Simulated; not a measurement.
# Al2N6Zr8, PBE: a self-consistent calculation at fixed positions

Program: an electronic-structure code (development build), plane waves with its own PAW datasets. The cell is a known structure type with other elements put in, at an estimated volume. It was generated, and needn't be a real material.

## Input

Lengths are in Å, energies in eV and positions fractional. Keys for the starting density, mixing and convergence are left out.

```yaml
crystal:
  lattice:
    - [1.568322, 2.716412, 0.0]
    - [-1.568322, 2.716412, 0.0]
    - [0.0, 0.0, 24.535254]
  atoms:
    - { symbol: Al, position: [0.3333, 0.3334, 0.25] }
    - { symbol: Al, position: [0.6666, 0.6667, 0.75] }
    - { symbol: "N", position: [0.0, 0.0, 0.0] }
    - { symbol: "N", position: [0.0, 0.0, 0.5] }
    - { symbol: Zr, position: [0.0, 0.0, 0.1547] }
    - { symbol: Zr, position: [0.0, 0.0, 0.6547] }
    - { symbol: Zr, position: [0.0, 0.0, 0.3453] }
    - { symbol: Zr, position: [0.0, 0.0, 0.8453] }
    - { symbol: Zr, position: [0.3333, 0.3334, 0.0542] }
    - { symbol: Zr, position: [0.6666, 0.6667, 0.5542] }
    - { symbol: Zr, position: [0.3333, 0.3334, 0.4458] }
    - { symbol: Zr, position: [0.6667, 0.6667, 0.9458] }
    - { symbol: "N", position: [0.6667, 0.6666, 0.10496] }
    - { symbol: "N", position: [0.3334, 0.3333, 0.60496] }
    - { symbol: "N", position: [0.6667, 0.6666, 0.39504] }
    - { symbol: "N", position: [0.3333, 0.3333, 0.89504] }
kpoints:
  mp_grid: { grid: [7, 7, 1], shift: [0.0, 0.0, 0.5] }
magnetization:
  spin_polarized: false
scf:
  occupations: { method: methfessel_paxton, width: 0.0358 }
  lower_state_search: "off"
hamiltonian:
  pseudopotentials: { kind: paw }
  xc: pbe
basis:
  ecutwfc: 420
```

## Result

- Free energy: -36871.1361 eV per cell, -2304.4460 eV per atom (its zero depends on the PAW datasets)
- Energy extrapolated to zero smearing: -36871.1361 eV per cell
- Valence electrons: 132
- k-points at the start of the run: 25
- Spin: not polarised

Electrons near each atom are the smooth valence density's integral over a sphere (radii in Å: Al 1.40, N 1.02, Zr 1.40). The spheres may overlap, only waves up to 11 Å⁻¹ are summed, and the values aren't ionic charges.

| Atom | Electrons |
|---|---|
| Al 1 | 2.11 |
| Al 2 | 2.11 |
| N 3 | 5.07 |
| N 4 | 5.07 |
| Zr 5 | 10.48 |
| Zr 6 | 10.48 |
| Zr 7 | 10.48 |
| Zr 8 | 10.48 |
| Zr 9 | 10.64 |
| Zr 10 | 10.64 |
| Zr 11 | 10.64 |
| Zr 12 | 10.64 |
| N 13 | 5.13 |
| N 14 | 5.13 |
| N 15 | 5.13 |
| N 16 | 5.13 |

Long-wave Fourier components of the smooth valence density, as its integral over the cell times exp(-iG·r), in electrons:

| h k l | d, Å | Re | Im |
|---|---|---|---|
| 0 0 2 | 12.268 | 27.9 | 0.00 |
| 0 0 4 | 6.134 | -23.6 | 0.00 |
| 0 0 6 | 4.089 | 8.79 | 0.00 |
| 0 0 8 | 3.067 | -5.03 | 0.00 |
| 0 1 0 | 2.716 | 10.1 | 0.00 |
| 1 0 0 | 2.716 | 10.1 | 0.00 |
| 1 1 0 | 2.716 | 10.1 | 0.00 |
| 0 1 1 | 2.700 | -0.02 | 0.00 |
| 0 1 -1 | 2.700 | 0.02 | 0.00 |
| 1 0 -1 | 2.700 | 0.02 | 0.00 |
| 1 1 -1 | 2.700 | -0.02 | 0.00 |
| 0 1 2 | 2.652 | -10.3 | 0.00 |
| 0 1 -2 | 2.652 | -10.3 | 0.00 |
| 1 0 2 | 2.652 | -10.3 | 0.00 |

This state isn't known to be the ground state.
